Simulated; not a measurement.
# O6F2K6C2, a composed functional: a self-consistent calculation at fixed positions

Program: an electronic-structure code (development build), plane waves with its own PAW datasets. The cell is strained, with displaced atoms. It was generated, and needn't be a real material.

## Input

Lengths are in Å, energies in eV and positions fractional. Keys for the starting density, mixing and convergence are left out.

```yaml
crystal:
  lattice:
    - [3.691798, 2.172578, 5.239859]
    - [-3.542159, 2.033217, 5.192899]
    - [-0.045871, -4.286985, 5.248199]
  atoms:
    - { symbol: O, position: [0.927743, 0.771968, 0.553733] }
    - { symbol: O, position: [0.592919, 0.924352, 0.747367] }
    - { symbol: O, position: [0.737771, 0.604986, 0.924371] }
    - { symbol: O, position: [0.076147, 0.23184, 0.434571] }
    - { symbol: O, position: [0.439123, 0.086854, 0.244533] }
    - { symbol: O, position: [0.233765, 0.429393, 0.058345] }
    - { symbol: F, position: [0.991981, 0.014453, 0.993601] }
    - { symbol: F, position: [0.473977, 0.485153, 0.488726] }
    - { symbol: K, position: [0.2976, 0.749773, 0.199873] }
    - { symbol: K, position: [0.171431, 0.330553, 0.751295] }
    - { symbol: K, position: [0.765621, 0.188925, 0.30874] }
    - { symbol: K, position: [0.68127, 0.230628, 0.816672] }
    - { symbol: K, position: [0.800612, 0.673491, 0.25869] }
    - { symbol: K, position: [0.251526, 0.836701, 0.674442] }
    - { symbol: C, position: [0.740349, 0.738393, 0.752301] }
    - { symbol: C, position: [0.239569, 0.24917, 0.294352] }
kpoints:
  mp_grid: { grid: [3, 3, 3], shift: [0.0, 0.0, 0.0] }
magnetization:
  spin_polarized: false
scf:
  occupations: { method: tetrahedron }
  lower_state_search: "off"
hamiltonian:
  pseudopotentials: { kind: paw }
  xc: { exchange: slater, correlation: pbe }
basis:
  ecutwfc: 420
```

## Result

- Free energy: -14191.6739 eV per cell, -886.9796 eV per atom (its zero depends on the PAW datasets)
- Valence electrons: 112
- k-points at the start of the run: 14
- Spin: not polarised

Electrons near each atom are the smooth valence density's integral over a sphere (radii in Å: O 0.95, F 0.96, K 1.40, C 1.06). The spheres may overlap, only waves up to 11 Å⁻¹ are summed, and the values aren't ionic charges.

| Atom | Electrons |
|---|---|
| O 1 | 5.70 |
| O 2 | 6.03 |
| O 3 | 6.17 |
| O 4 | 6.10 |
| O 5 | 5.79 |
| O 6 | 5.59 |
| F 7 | 6.67 |
| F 8 | 6.67 |
| K 9 | 7.91 |
| K 10 | 7.93 |
| K 11 | 7.92 |
| K 12 | 7.89 |
| K 13 | 7.87 |
| K 14 | 7.90 |
| C 15 | 6.55 |
| C 16 | 5.68 |

Long-wave Fourier components of the smooth valence density, as the integral over the cell of the density times exp(-iG·r), in electrons:

| h k l | d, Å | Re | Im |
|---|---|---|---|
| 1 0 0 | 5.937 | 1.56 | 0.20 |
| 0 0 1 | 5.936 | -1.96 | -0.50 |
| 0 1 0 | 5.726 | 1.97 | -0.90 |
| 1 1 1 | 5.226 | -2.19 | -2.50 |
| 0 1 1 | 4.941 | -2.53 | 1.74 |
| 1 1 0 | 4.926 | -2.12 | 1.63 |
| 1 0 1 | 4.898 | -2.14 | 2.48 |
| 1 0 -1 | 3.732 | 5.67 | 2.30 |
| 1 -1 0 | 3.615 | 7.43 | 3.14 |
| 0 1 -1 | 3.609 | 4.80 | -1.88 |
| 1 1 2 | 3.357 | 22.0 | 1.54 |
| 2 1 1 | 3.352 | 23.8 | -0.90 |
| 1 2 1 | 3.287 | 27.5 | 3.45 |
| 1 -1 -1 | 3.130 | 1.03 | 0.94 |

This state isn't known to be the ground state.
